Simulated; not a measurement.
# Li4Si2Ba, a composed functional: a self-consistent calculation at fixed positions

Program: an electronic-structure code (development build), plane waves with its own PAW datasets. The cell is a crystal's, with a point defect. It was generated, and needn't be a real material.

## Input

Lengths are in Å, energies in eV and positions fractional. Keys for the starting density, mixing and convergence are left out.

```yaml
crystal:
  lattice:
    - [4.584973, 0.078828, -0.009147]
    - [0.112255, 6.622912, -0.095361]
    - [-0.01206, -0.088297, 6.147659]
  atoms:
    - { symbol: Li, position: [0.050036, 0.234176, 0.632538] }
    - { symbol: Li, position: [0.003861, 0.769465, 0.612169] }
    - { symbol: Li, position: [0.438485, 0.240019, 0.387826] }
    - { symbol: Li, position: [0.530708, 0.756199, 0.429549] }
    - { symbol: Si, position: [0.947316, 0.4964, 0.287441] }
    - { symbol: Si, position: [0.489525, 0.980165, 0.672271] }
    - { symbol: Ba, position: [0.057554, 0.976576, 0.088652] }
kpoints:
  mp_grid: { grid: [4, 3, 3], shift: [0.5, 0.5, 0.5] }
magnetization:
  spin_polarized: false
scf:
  occupations: { method: methfessel_paxton, width: 0.0731 }
  lower_state_search: "off"
hamiltonian:
  pseudopotentials: { kind: paw }
  xc: { exchange: rpbe, correlation: lda }
basis:
  ecutwfc: 420
```

## Result

- Free energy: -8161.1755 eV per cell, -1165.8822 eV per atom (its zero depends on the PAW datasets)
- Energy extrapolated to zero smearing: -8161.1745 eV per cell
- Valence electrons: 30
- k-points at the start of the run: 18
- Spin: not polarised

Electrons near each atom are the smooth valence density's integral over a sphere (radii in Å: Li 1.40, Si 1.40, Ba 1.40). The spheres may overlap, only waves up to 11 Å⁻¹ are summed, and the values aren't ionic charges.

| Atom | Electrons |
|---|---|
| Li 1 | 2.59 |
| Li 2 | 2.70 |
| Li 3 | 2.67 |
| Li 4 | 3.00 |
| Si 5 | 2.98 |
| Si 6 | 3.27 |
| Ba 7 | 7.39 |

Long-wave Fourier components of the smooth valence density, as its integral over the cell times exp(-iG·r), in electrons:

| h k l | d, Å | Re | Im |
|---|---|---|---|
| 0 1 0 | 6.618 | 8.45 | 1.49 |
| 0 0 1 | 6.146 | -3.95 | -3.29 |
| 1 0 0 | 4.583 | 5.40 | -2.63 |
| 0 1 -1 | 4.569 | 3.87 | -1.74 |
| 0 1 1 | 4.440 | 3.41 | 1.73 |
| 1 1 0 | 3.829 | -0.49 | -2.27 |
| 1 -1 0 | 3.709 | 2.69 | -2.85 |
| 1 0 -1 | 3.680 | 4.53 | 0.23 |
| 1 0 1 | 3.668 | 4.51 | -1.72 |
| 0 2 0 | 3.309 | -0.95 | 1.62 |
| 1 1 -1 | 3.279 | 5.65 | 1.08 |
| 1 1 1 | 3.222 | 5.20 | -1.59 |
| 1 -1 1 | 3.195 | 0.66 | -3.18 |
| 1 -1 -1 | 3.157 | 4.16 | -0.06 |

This state isn't known to be the ground state.
